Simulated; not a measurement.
# La, LDA with spin-orbit coupling: a self-consistent calculation at fixed positions

Program: an electronic-structure code (development build), plane waves with its own PAW datasets. The cell is a known structure type with other elements put in, at an estimated volume. It was generated, and needn't be a real material.

## Input

Lengths are in Å, energies in eV and positions fractional. Keys for the starting density, mixing and convergence are left out.

```yaml
crystal:
  lattice:
    - [0.0, 2.628097, 2.628097]
    - [2.628097, 0.0, 2.628097]
    - [2.628097, 2.628097, 0.0]
  atoms:
    - { symbol: La, position: [0.0, 0.0, 0.0] }
kpoints:
  mp_grid: { grid: [6, 6, 6], shift: [0.0, 0.0, 0.0] }
magnetization:
  noncollinear: true
  spin_orbit: true
scf:
  occupations: { method: fermi_dirac, width: 0.1135 }
hamiltonian:
  pseudopotentials: { kind: paw_fr }
  xc: lda
basis:
  ecutwfc: 420
```

## Result

- Free energy: -6081.2854 eV per cell, -6081.2854 eV per atom (its zero depends on the PAW datasets)
- Energy extrapolated to zero smearing: -6081.2488 eV per cell
- Valence electrons: 11
- k-points at the start of the run: 16
- Spin: spinor wavefunctions, with every site's spin moment under 0.01 μB

Electrons near each atom are the smooth valence density's integral over a sphere (radii in Å: La 1.40). The spheres may overlap, only waves up to 11 Å⁻¹ are summed, and the values aren't ionic charges.

| Atom | Electrons |
|---|---|
| La 1 | 8.27 |

Long-wave Fourier components of the smooth valence density, as its integral over the cell times exp(-iG·r), in electrons:

| h k l | d, Å | Re | Im |
|---|---|---|---|
| 0 1 0 | 3.035 | 4.02 | 0.00 |
| 1 0 0 | 3.035 | 4.02 | 0.00 |
| 1 1 1 | 3.035 | 4.02 | 0.00 |
| 0 0 1 | 3.035 | 4.02 | 0.00 |
| 0 1 1 | 2.628 | 3.08 | 0.00 |
| 1 0 1 | 2.628 | 3.08 | 0.00 |
| 1 1 0 | 2.628 | 3.08 | 0.00 |
| 1 -1 0 | 1.858 | 1.05 | 0.00 |
| 1 2 1 | 1.858 | 1.05 | 0.00 |
| 2 1 1 | 1.858 | 1.05 | 0.00 |
| 0 1 -1 | 1.858 | 1.05 | 0.00 |
| 1 0 -1 | 1.858 | 1.05 | 0.00 |
| 1 1 2 | 1.858 | 1.05 | 0.00 |
| 0 2 1 | 1.585 | 0.29 | 0.00 |

This state isn't known to be the ground state.
